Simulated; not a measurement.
# Sc2TiTl, r2SCAN with spin-orbit coupling: a self-consistent calculation at fixed positions

Program: an electronic-structure code (development build), plane waves with its own PAW datasets. The cell is a known structure type with other elements put in, at an estimated volume. It was generated, and needn't be a real material.

## Input

Lengths are in Å, energies in eV and positions fractional. Keys for the starting density, mixing and convergence are left out.

```yaml
crystal:
  lattice:
    - [1.801916, 3.121004, 0.0]
    - [-1.801916, 3.121004, 0.0]
    - [0.0, -2.080669, 5.916738]
  atoms:
    - { symbol: Sc, position: [0.25, 0.25, 0.75] }
    - { symbol: Sc, position: [0.75, 0.75, 0.25] }
    - { symbol: Ti, position: [0.5, 0.5, 0.5] }
    - { symbol: Tl, position: [0.0, 0.0, 0.0] }
kpoints:
  mp_grid: { grid: [6, 6, 3], shift: [0.0, 0.0, 0.0] }
magnetization:
  noncollinear: true
  spin_orbit: true
scf:
  occupations: { method: gaussian, width: 0.1268 }
hamiltonian:
  pseudopotentials: { kind: paw_fr }
  xc: r2scan
basis:
  ecutwfc: 500
```

## Result

- Free energy: -18204.0042 eV per cell, -4551.0010 eV per atom (its zero depends on the PAW datasets)
- Energy extrapolated to zero smearing: -18203.9835 eV per cell
- Valence electrons: 47
- k-points at the start of the run: 34
- Spin: spinor wavefunctions, with every site's spin moment under 0.01 μB

Electrons near each atom are the smooth valence density's integral over a sphere (radii in Å: Sc 1.40, Ti 1.40, Tl 1.40). The spheres may overlap, only waves up to 11 Å⁻¹ are summed, and the values aren't ionic charges.

| Atom | Electrons |
|---|---|
| Sc 1 | 10.20 |
| Sc 2 | 10.20 |
| Ti 3 | 11.23 |
| Tl 4 | 11.99 |

Long-wave Fourier components of the smooth valence density, as its integral over the cell times exp(-iG·r), in electrons:

| h k l | d, Å | Re | Im |
|---|---|---|---|
| 0 0 1 | 5.917 | 0.46 | 0.00 |
| 1 0 0 | 3.074 | -0.33 | 0.00 |
| 0 1 0 | 3.074 | -0.33 | 0.00 |
| 1 1 -1 | 3.074 | -0.34 | 0.00 |
| 0 0 2 | 2.958 | 1.47 | 0.00 |
| 1 0 -1 | 2.944 | 1.38 | 0.00 |
| 0 1 -1 | 2.944 | 1.38 | 0.00 |
| 1 1 0 | 2.944 | 1.39 | 0.00 |
| 1 0 1 | 2.553 | 22.8 | 0.00 |
| 1 1 -2 | 2.553 | 22.8 | 0.00 |
| 0 1 1 | 2.553 | 22.8 | 0.00 |
| 1 0 -2 | 2.344 | -0.89 | 0.00 |
| 0 1 -2 | 2.344 | -0.89 | 0.00 |
| 1 1 1 | 2.344 | -0.90 | 0.00 |

A later search on this cell and these settings reached a lower state, so the state above isn't the ground state.
